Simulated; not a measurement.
# HBr, a composed functional: a self-consistent calculation at fixed positions

Program: an electronic-structure code (development build), plane waves with its own PAW datasets. The cell matches entry 1010386 of the Crystallography Open Database, at 1.022 times its volume per atom.

## Input

Lengths are in Å, energies in eV and positions fractional. Keys for the starting density, mixing and convergence are left out.

```yaml
crystal:
  lattice:
    - [-2.797249, 2.840051, 0.0]
    - [2.797249, 0.0, 3.053055]
    - [2.797249, 2.840051, 0.0]
  atoms:
    - { symbol: H, position: [0.0, 0.0, 0.0] }
    - { symbol: Br, position: [0.5, 0.0, 0.5] }
kpoints:
  mp_grid: { grid: [3, 4, 3], shift: [0, 0, 0] }
magnetization:
  spin_polarized: false
scf:
  occupations: { method: fermi_dirac }
hamiltonian:
  pseudopotentials: { kind: paw }
  xc:
    exchange: pbe
    correlation: pbe
    exx: { coeff: 0.249, omega: 0.245 }
basis:
  ecutwfc: 420
```

## Result

The hybrid ran on the mesh above. Its free energy and density were then corrected to a 5×6×5 mesh, by adding the change that a PBE run showed between the two meshes.

- Free energy: -2798.0116 eV per cell, -1399.0058 eV per atom (its zero depends on the PAW datasets)
- Valence electrons: 8
- k-points at the start of the run: 14
- Spin: not polarised

Electrons near each atom are the smooth valence density's integral over a sphere (radii in Å: H 0.66, Br 1.40). The spheres may overlap, only waves up to 11 Å⁻¹ are summed, and the values aren't ionic charges.

| Atom | Electrons |
|---|---|
| H 1 | 0.29 |
| Br 2 | 5.80 |

Long-wave Fourier components of the smooth valence density, as its integral over the cell times exp(-iG·r), in electrons:

| h k l | d, Å | Re | Im |
|---|---|---|---|
| 0 0 1 | 3.338 | -2.87 | 0.00 |
| 1 0 0 | 3.338 | -2.87 | 0.00 |
| 1 -1 0 | 3.338 | -2.87 | 0.00 |
| 0 1 1 | 3.338 | -2.87 | 0.00 |
| 0 1 0 | 3.053 | 3.24 | 0.00 |
| 1 0 1 | 2.840 | 2.87 | 0.00 |
| 1 -1 -1 | 2.797 | 2.79 | 0.00 |
| 1 1 1 | 2.079 | 1.11 | 0.00 |
| 1 -1 1 | 2.079 | 1.11 | 0.00 |
| 1 0 -1 | 2.062 | 1.08 | 0.00 |
| 1 -2 -1 | 2.062 | 1.08 | 0.00 |
| 0 1 2 | 1.993 | 0.94 | 0.00 |
| 2 -1 0 | 1.993 | 0.94 | 0.00 |
| 0 1 -1 | 1.813 | -0.16 | 0.00 |

This state isn't known to be the ground state.
